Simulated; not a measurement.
# CeIn2As2, a composed functional: a self-consistent calculation at fixed positions

Program: an electronic-structure code (development build), plane waves with its own PAW datasets. The cell is a known structure type with other elements put in, at an estimated volume. It was generated, and needn't be a real material.

## Input

Lengths are in Å, energies in eV and positions fractional. Keys for the starting density, mixing and convergence are left out.

```yaml
crystal:
  lattice:
    - [2.07518, 3.594318, 0.0]
    - [-2.07518, 3.594318, 0.0]
    - [0.0, -2.396212, 8.668814]
  atoms:
    - { symbol: Ce, position: [0.5, 0.5, 0.5] }
    - { symbol: In, position: [0.70939, 0.70939, 0.12817] }
    - { symbol: In, position: [0.29061, 0.29061, 0.87183] }
    - { symbol: As, position: [0.09377, 0.09377, 0.28131] }
    - { symbol: As, position: [0.90623, 0.90623, 0.71869] }
kpoints:
  mp_grid: { grid: [5, 5, 2], shift: [0.5, 0.5, 0.0] }
magnetization:
  spin_polarized: false
scf:
  occupations: { method: fermi_dirac }
  lower_state_search: "off"
hamiltonian:
  pseudopotentials: { kind: paw }
  xc: { exchange: b88, correlation: pbe }
basis:
  ecutwfc: 420
```

## Result

- Free energy: -27571.6586 eV per cell, -5514.3317 eV per atom (its zero depends on the PAW datasets)
- Energy extrapolated to zero smearing: -27571.5118 eV per cell
- Valence electrons: 68
- k-points at the start of the run: 18
- Spin: not polarised

Electrons near each atom are the smooth valence density's integral over a sphere (radii in Å: Ce 1.40, In 1.40, As 1.40). The spheres may overlap, only waves up to 11 Å⁻¹ are summed, and the values aren't ionic charges.

| Atom | Electrons |
|---|---|
| Ce 1 | 9.32 |
| In 2 | 11.46 |
| In 3 | 11.46 |
| As 4 | 14.17 |
| As 5 | 14.17 |

Long-wave Fourier components of the smooth valence density, as its integral over the cell times exp(-iG·r), in electrons:

| h k l | d, Å | Re | Im |
|---|---|---|---|
| 0 0 1 | 8.669 | 0.62 | 0.00 |
| 0 0 2 | 4.334 | -15.9 | 0.00 |
| 0 1 0 | 3.561 | 8.40 | 0.00 |
| 1 0 0 | 3.561 | 8.40 | 0.00 |
| 1 1 -1 | 3.561 | 8.40 | 0.00 |
| 0 1 -1 | 3.464 | -0.71 | 0.00 |
| 1 0 -1 | 3.464 | -0.71 | 0.00 |
| 1 1 0 | 3.464 | -0.71 | 0.00 |
| 0 1 1 | 3.146 | -1.68 | 0.00 |
| 1 0 1 | 3.146 | -1.68 | 0.00 |
| 1 1 -2 | 3.146 | -1.68 | 0.00 |
| 0 1 -2 | 2.957 | -38.4 | 0.00 |
| 1 0 -2 | 2.957 | -38.4 | 0.00 |
| 1 1 1 | 2.957 | -38.4 | 0.00 |

This state isn't known to be the ground state.
